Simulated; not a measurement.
# La4O4Se3, r2SCAN: a self-consistent calculation at fixed positions

Program: an electronic-structure code (development build), plane waves with its own PAW datasets. The cell matches entry 2106299 of the Crystallography Open Database, at 1.008 times its volume per atom.

## Input

Lengths are in Å, energies in eV and positions fractional. Keys for the starting density, mixing and convergence are left out.

```yaml
crystal:
  lattice:
    - [0.0, 0.0, 4.11172]
    - [0.0, -8.612454, 0.0]
    - [6.633294, 0.0, 2.05586]
  atoms:
    - { symbol: La, position: [0.982, 0.5, 0.036] }
    - { symbol: O, position: [0.377, 0.5, 0.246] }
    - { symbol: Se, position: [0.689, 0.0, 0.622] }
    - { symbol: Se, position: [0.644, 0.644, 0.712] }
    - { symbol: Se, position: [0.644, 0.356, 0.712] }
    - { symbol: La, position: [0.314, 0.764, 0.372] }
    - { symbol: La, position: [0.314, 0.236, 0.372] }
    - { symbol: La, position: [0.0, 0.0, 0.0] }
    - { symbol: O, position: [0.908, 0.756, 0.184] }
    - { symbol: O, position: [0.908, 0.244, 0.184] }
    - { symbol: O, position: [0.415, 0.0, 0.17] }
kpoints:
  mp_grid: { grid: [5, 2, 3], shift: [0.5, 0.0, 0.0] }
magnetization:
  spin_polarized: false
scf:
  occupations: { method: fermi_dirac }
  lower_state_search: "off"
hamiltonian:
  pseudopotentials: { kind: paw }
  xc: r2scan
basis:
  ecutwfc: 500
```

## Result

- Free energy: -43791.2942 eV per cell, -3981.0267 eV per atom (its zero depends on the PAW datasets)
- Energy extrapolated to zero smearing: -43791.2942 eV per cell
- Valence electrons: 116
- k-points at the start of the run: 16
- Spin: not polarised

Electrons near each atom are the smooth valence density's integral over a sphere (radii in Å: La 1.40, O 0.95, Se 1.40). The spheres may overlap, only waves up to 11 Å⁻¹ are summed, and the values aren't ionic charges.

| Atom | Electrons |
|---|---|
| La 1 | 8.20 |
| O 2 | 5.69 |
| Se 3 | 15.09 |
| Se 4 | 15.05 |
| Se 5 | 15.05 |
| La 6 | 8.20 |
| La 7 | 8.20 |
| La 8 | 8.20 |
| O 9 | 5.72 |
| O 10 | 5.72 |
| O 11 | 5.74 |

Long-wave Fourier components of the smooth valence density, as its integral over the cell times exp(-iG·r), in electrons:

| h k l | d, Å | Re | Im |
|---|---|---|---|
| 0 1 0 | 8.613 | -1.43 | 0.00 |
| 0 0 1 | 6.633 | -4.97 | 2.98 |
| 0 1 1 | 5.255 | -4.06 | -5.99 |
| 0 1 -1 | 5.255 | -4.06 | 5.99 |
| 0 2 0 | 4.306 | 7.23 | 0.00 |
| 1 0 0 | 3.927 | -12.8 | 21.0 |
| 1 0 1 | 3.927 | -12.8 | -21.0 |
| 0 2 1 | 3.612 | 8.63 | 8.91 |
| 0 2 -1 | 3.612 | 8.63 | -8.91 |
| 1 1 0 | 3.573 | 3.91 | -0.67 |
| 1 1 1 | 3.573 | 3.91 | 0.67 |
| 1 -1 0 | 3.573 | 3.91 | -0.67 |
| 1 -1 1 | 3.573 | 3.91 | 0.67 |
| 0 0 2 | 3.317 | -25.5 | -26.5 |

This state isn't known to be the ground state.
